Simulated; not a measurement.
# Ba2O6TbSb, PBE: a self-consistent calculation at fixed positions

Program: an electronic-structure code (development build), plane waves with its own PAW datasets. The cell matches entry 1535918 of the Crystallography Open Database, at 1.022 times its volume per atom.

## Input

Lengths are in Å, energies in eV and positions fractional. Keys for the starting density, mixing and convergence are left out.

```yaml
crystal:
  lattice:
    - [0.0, 4.257295, 4.257295]
    - [4.257295, 0.0, 4.257295]
    - [4.257295, 4.257295, 0.0]
  atoms:
    - { symbol: Ba, position: [0.25, 0.25, 0.25] }
    - { symbol: Ba, position: [0.75, 0.75, 0.75] }
    - { symbol: O, position: [0.765, 0.235, 0.235] }
    - { symbol: O, position: [0.235, 0.765, 0.235] }
    - { symbol: O, position: [0.235, 0.765, 0.765] }
    - { symbol: O, position: [0.765, 0.235, 0.765] }
    - { symbol: O, position: [0.235, 0.235, 0.765] }
    - { symbol: O, position: [0.765, 0.765, 0.235] }
    - { symbol: Tb, position: [0.5, 0.5, 0.5] }
    - { symbol: Sb, position: [0.0, 0.0, 0.0] }
kpoints:
  mp_grid: { grid: [4, 4, 4], shift: [0.0, 0.0, 0.0] }
magnetization:
  spin_polarized: false
scf:
  occupations: { method: fermi_dirac }
  lower_state_search: "off"
hamiltonian:
  pseudopotentials: { kind: paw }
  xc: pbe
basis:
  ecutwfc: 420
```

## Result

- Free energy: -31737.4431 eV per cell, -3173.7443 eV per atom (its zero depends on the PAW datasets)
- Energy extrapolated to zero smearing: -31737.0002 eV per cell
- Valence electrons: 90
- k-points at the start of the run: 8
- Spin: not polarised

Electrons near each atom are the smooth valence density's integral over a sphere (radii in Å: Ba 1.40, O 0.95, Tb 1.40, Sb 1.40). The spheres may overlap, only waves up to 11 Å⁻¹ are summed, and the values aren't ionic charges.

| Atom | Electrons |
|---|---|
| Ba 1 | 7.35 |
| Ba 2 | 7.35 |
| O 3 | 5.70 |
| O 4 | 5.70 |
| O 5 | 5.70 |
| O 6 | 5.70 |
| O 7 | 5.70 |
| O 8 | 5.70 |
| Tb 9 | 17.06 |
| Sb 10 | 13.91 |

Long-wave Fourier components of the smooth valence density, as its integral over the cell times exp(-iG·r), in electrons:

| h k l | d, Å | Re | Im |
|---|---|---|---|
| 0 0 1 | 4.916 | -0.46 | 0.00 |
| 0 1 0 | 4.916 | -0.46 | 0.00 |
| 1 0 0 | 4.916 | -0.46 | 0.00 |
| 1 1 1 | 4.916 | -0.46 | 0.00 |
| 0 1 1 | 4.257 | 24.9 | 0.00 |
| 1 0 1 | 4.257 | 24.9 | 0.00 |
| 1 1 0 | 4.257 | 24.9 | 0.00 |
| 1 2 1 | 3.010 | 18.4 | 0.00 |
| 2 1 1 | 3.010 | 18.4 | 0.00 |
| 0 1 -1 | 3.010 | 18.4 | 0.00 |
| 1 0 -1 | 3.010 | 18.4 | 0.00 |
| 1 1 2 | 3.010 | 18.4 | 0.00 |
| 1 -1 0 | 3.010 | 18.4 | 0.00 |
| 1 1 -1 | 2.567 | -3.27 | 0.00 |

This state isn't known to be the ground state.
